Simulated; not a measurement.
# In4I3Br, r2SCAN: a self-consistent calculation at fixed positions

Program: an electronic-structure code (development build), plane waves with its own PAW datasets. The cell is a crystal's, with a point defect. It was generated, and needn't be a real material.

## Input

Lengths are in Å, energies in eV and positions fractional. Keys for the starting density, mixing and convergence are left out.

```yaml
crystal:
  lattice:
    - [4.548576, -0.085772, 4.72981]
    - [2.292506, -6.204135, 0.093827]
    - [4.662596, 0.10109, -4.840115]
  atoms:
    - { symbol: In, position: [0.317401, 0.207836, 0.076349] }
    - { symbol: In, position: [0.82334, 0.217115, 0.568313] }
    - { symbol: In, position: [0.180424, 0.798366, 0.423686] }
    - { symbol: In, position: [0.680098, 0.794597, 0.924658] }
    - { symbol: I, position: [0.196112, 0.707522, 0.947174] }
    - { symbol: I, position: [0.694276, 0.707873, 0.453096] }
    - { symbol: Br, position: [0.301949, 0.291558, 0.552754] }
    - { symbol: I, position: [0.803432, 0.289326, 0.048912] }
kpoints:
  mp_grid: { grid: [3, 3, 3], shift: [0.0, 0.0, 0.5] }
magnetization:
  spin_polarized: false
scf:
  occupations: { method: fermi_dirac, width: 0.0109 }
  lower_state_search: "off"
hamiltonian:
  pseudopotentials: { kind: paw }
  xc: r2scan
total_charge: 2
basis:
  ecutwfc: 500
```

## Result

- Free energy: -47840.8741 eV per cell, -5980.1093 eV per atom (its zero depends on the PAW datasets)
- Energy extrapolated to zero smearing: -47840.8726 eV per cell
- Valence electrons: 108
- k-points at the start of the run: 14
- Spin: not polarised

Electrons near each atom are the smooth valence density's integral over a sphere (radii in Å: In 1.40, I 1.40, Br 1.40). The spheres may overlap, only waves up to 11 Å⁻¹ are summed, and the values aren't ionic charges.

| Atom | Electrons |
|---|---|
| In 1 | 11.10 |
| In 2 | 11.10 |
| In 3 | 11.09 |
| In 4 | 11.10 |
| I 5 | 14.97 |
| I 6 | 14.97 |
| Br 7 | 5.94 |
| I 8 | 14.97 |

Long-wave Fourier components of the smooth valence density, as its integral over the cell times exp(-iG·r), in electrons:

| h k l | d, Å | Re | Im |
|---|---|---|---|
| 0 0 1 | 6.529 | 8.33 | -2.65 |
| 1 0 0 | 6.300 | 3.22 | 8.26 |
| 0 1 0 | 6.204 | -1.31 | 8.29 |
| 1 1 0 | 5.201 | 7.18 | -6.11 |
| 0 1 1 | 5.140 | -4.96 | -7.84 |
| 1 0 -1 | 4.781 | 2.18 | -8.48 |
| 1 0 1 | 4.321 | -3.82 | -6.70 |
| 1 1 1 | 4.313 | -4.21 | 7.45 |
| 0 1 -1 | 4.048 | 1.46 | -7.27 |
| 1 -1 0 | 3.911 | -7.99 | 0.67 |
| 1 1 -1 | 3.861 | 4.53 | 4.17 |
| 1 -1 -1 | 3.718 | -4.46 | 2.41 |
| 0 0 2 | 3.264 | 48.1 | 4.81 |
| 0 1 2 | 3.217 | -46.8 | 4.60 |

This state isn't known to be the ground state.
